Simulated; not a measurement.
# CaAl2Ge2, HSE06: a self-consistent calculation at fixed positions

Program: an electronic-structure code (development build), plane waves with its own PAW datasets. The cell is strained, with displaced atoms. It was generated, and needn't be a real material.

## Input

Lengths are in Å, energies in eV and positions fractional. Keys for the starting density, mixing and convergence are left out.

```yaml
crystal:
  lattice:
    - [4.163311, 0.033147, -0.021652]
    - [-2.05295, 3.60764, -0.001608]
    - [-0.037212, -0.024676, 7.173014]
  atoms:
    - { symbol: Ca, position: [0.030938, 0.053731, 0.003803] }
    - { symbol: Al, position: [0.378616, 0.65405, 0.60702] }
    - { symbol: Al, position: [0.678527, 0.367725, 0.394567] }
    - { symbol: Ge, position: [0.395197, 0.750916, 0.2476] }
    - { symbol: Ge, position: [0.637269, 0.298262, 0.728185] }
kpoints:
  mp_grid: { grid: [3, 3, 2], shift: [0, 0, 0] }
magnetization:
  spin_polarized: false
scf:
  occupations: { method: gaussian, width: 0.2191 }
hamiltonian:
  pseudopotentials: { kind: paw }
  xc: hse06
basis:
  ecutwfc: 420
```

## Result

The hybrid ran on the mesh above. Its free energy and density were then corrected to a 5×5×3 mesh, by adding the change that a PBE run showed between the two meshes.

- Free energy: -11486.5481 eV per cell, -2297.3096 eV per atom (its zero depends on the PAW datasets)
- Valence electrons: 44
- k-points at the start of the run: 10
- Spin: not polarised

Electrons near each atom are the smooth valence density's integral over a sphere (radii in Å: Ca 1.40, Al 1.40, Ge 1.40). The spheres may overlap, only waves up to 11 Å⁻¹ are summed, and the values aren't ionic charges.

| Atom | Electrons |
|---|---|
| Ca 1 | 8.40 |
| Al 2 | 2.16 |
| Al 3 | 2.19 |
| Ge 4 | 13.18 |
| Ge 5 | 13.28 |

Long-wave Fourier components of the smooth valence density, as its integral over the cell times exp(-iG·r), in electrons:

| h k l | d, Å | Re | Im |
|---|---|---|---|
| 0 0 1 | 7.173 | 3.61 | -0.34 |
| 1 0 0 | 3.635 | -10.3 | 0.55 |
| 0 1 0 | 3.624 | 1.74 | -1.56 |
| 0 0 2 | 3.586 | -14.3 | -3.54 |
| 1 -1 0 | 3.585 | -6.48 | 0.29 |
| 1 0 -1 | 3.258 | 20.5 | -3.65 |
| 0 1 -1 | 3.243 | -12.6 | 2.68 |
| 1 0 1 | 3.226 | -6.05 | -1.19 |
| 0 1 1 | 3.226 | 25.7 | -3.67 |
| 1 -1 -1 | 3.214 | -9.06 | 1.29 |
| 1 -1 1 | 3.200 | 22.5 | 2.99 |
| 1 0 -2 | 2.569 | 15.8 | -3.58 |
| 0 1 -2 | 2.558 | 8.78 | -2.79 |
| 1 -1 -2 | 2.543 | 16.1 | -0.21 |

This state isn't known to be the ground state.
